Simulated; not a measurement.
# Ho7, r2SCAN: a self-consistent calculation at fixed positions

Program: an electronic-structure code (development build), plane waves with its own PAW datasets. The cell is a crystal's, with a point defect. It was generated, and needn't be a real material.

## Input

Lengths are in Å, energies in eV and positions fractional. Keys for the starting density, mixing and convergence are left out.

```yaml
crystal:
  lattice:
    - [1.668888, 3.091288, -5.580398]
    - [-3.433135, 6.145244, -0.050967]
    - [2.016673, 3.199694, 5.750972]
  atoms:
    - { symbol: Ho, position: [0.050596, 0.165847, 0.316252] }
    - { symbol: Ho, position: [0.02528, 0.644886, 0.272934] }
    - { symbol: Ho, position: [0.537006, 0.168738, 0.789052] }
    - { symbol: Ho, position: [0.440757, 0.319788, 0.207344] }
    - { symbol: Ho, position: [0.429507, 0.829405, 0.189028] }
    - { symbol: Ho, position: [0.930953, 0.308304, 0.721322] }
    - { symbol: Ho, position: [0.9829, 0.843394, 0.736205] }
kpoints:
  mp_grid: { grid: [4, 3, 3], shift: [0.5, 0.5, 0.5] }
magnetization:
  spin_polarized: false
scf:
  occupations: { method: fermi_dirac }
hamiltonian:
  pseudopotentials: { kind: paw }
  xc: r2scan
basis:
  ecutwfc: 500
```

## Result

- Free energy: -79293.1269 eV per cell, -11327.5896 eV per atom (its zero depends on the PAW datasets)
- Energy extrapolated to zero smearing: -79291.8072 eV per cell
- Valence electrons: 147
- k-points at the start of the run: 18
- Spin: not polarised

Electrons near each atom are the smooth valence density's integral over a sphere (radii in Å: Ho 1.40). The spheres may overlap, only waves up to 11 Å⁻¹ are summed, and the values aren't ionic charges.

| Atom | Electrons |
|---|---|
| Ho 1 | 18.92 |
| Ho 2 | 18.91 |
| Ho 3 | 18.91 |
| Ho 4 | 18.93 |
| Ho 5 | 18.91 |
| Ho 6 | 18.94 |
| Ho 7 | 18.92 |

Long-wave Fourier components of the smooth valence density, as its integral over the cell times exp(-iG·r), in electrons:

| h k l | d, Å | Re | Im |
|---|---|---|---|
| 0 1 0 | 6.064 | 11.6 | -19.8 |
| 1 0 -1 | 5.657 | 6.21 | -17.5 |
| 0 0 1 | 5.641 | 1.23 | -15.3 |
| 0 1 1 | 5.486 | 17.1 | 17.9 |
| 1 1 0 | 5.407 | -0.09 | 13.3 |
| 1 0 0 | 5.348 | 18.3 | -9.04 |
| 1 1 -1 | 4.230 | 11.1 | -0.70 |
| 1 -1 -1 | 4.049 | -16.0 | 4.13 |
| 1 1 1 | 3.642 | -14.4 | 15.6 |
| 0 1 -1 | 3.450 | -11.4 | -8.37 |
| 1 2 0 | 3.374 | -1.99 | -10.3 |
| 0 2 1 | 3.345 | -15.4 | 11.3 |
| 1 -1 0 | 3.331 | -11.7 | -13.2 |
| 1 0 -2 | 3.326 | -13.6 | -12.3 |

This state isn't known to be the ground state.
